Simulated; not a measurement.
# AgLu, LDA with spin-orbit coupling: a self-consistent calculation at fixed positions

Program: an electronic-structure code (development build), plane waves with its own PAW datasets. The cell is a known structure type with other elements put in, at an estimated volume. It was generated, and needn't be a real material.

## Input

Lengths are in Å, energies in eV and positions fractional. Keys for the starting density, mixing and convergence are left out.

```yaml
crystal:
  lattice:
    - [3.578353, 0.0, 0.0]
    - [0.0, 3.578353, 0.0]
    - [0.0, 0.0, 3.578353]
  atoms:
    - { symbol: Ag, position: [0.0, 0.0, 0.0] }
    - { symbol: Lu, position: [0.5, 0.5, 0.5] }
kpoints:
  mp_grid: { grid: [5, 5, 5], shift: [0.5, 0.5, 0.5] }
magnetization:
  noncollinear: true
  spin_orbit: true
scf:
  occupations: { method: fermi_dirac, width: 0.0115 }
hamiltonian:
  pseudopotentials: { kind: paw_fr }
  xc: lda
basis:
  ecutwfc: 420
```

## Result

- Free energy: -21970.2975 eV per cell, -10985.1488 eV per atom (its zero depends on the PAW datasets)
- Energy extrapolated to zero smearing: -21970.2969 eV per cell
- Valence electrons: 44
- k-points at the start of the run: 10
- Spin: spinor wavefunctions, with every site's spin moment under 0.01 μB

Electrons near each atom are the smooth valence density's integral over a sphere (radii in Å: Ag 1.40, Lu 1.40). The spheres may overlap, only waves up to 11 Å⁻¹ are summed, and the values aren't ionic charges.

| Atom | Electrons |
|---|---|
| Ag 1 | 18.16 |
| Lu 2 | 22.80 |

Long-wave Fourier components of the smooth valence density, as its integral over the cell times exp(-iG·r), in electrons:

| h k l | d, Å | Re | Im |
|---|---|---|---|
| 0 0 1 | 3.578 | -4.64 | 0.00 |
| 0 1 0 | 3.578 | -4.64 | 0.00 |
| 1 0 0 | 3.578 | -4.64 | 0.00 |
| 0 1 1 | 2.530 | 26.2 | 0.00 |
| 0 1 -1 | 2.530 | 26.2 | 0.00 |
| 1 0 1 | 2.530 | 26.2 | 0.00 |
| 1 0 -1 | 2.530 | 26.2 | 0.00 |
| 1 1 0 | 2.530 | 26.2 | 0.00 |
| 1 -1 0 | 2.530 | 26.2 | 0.00 |
| 1 1 1 | 2.066 | -4.41 | 0.00 |
| 1 1 -1 | 2.066 | -4.41 | 0.00 |
| 1 -1 1 | 2.066 | -4.41 | 0.00 |
| 1 -1 -1 | 2.066 | -4.41 | 0.00 |
| 0 0 2 | 1.789 | 18.1 | 0.00 |

This state isn't known to be the ground state.
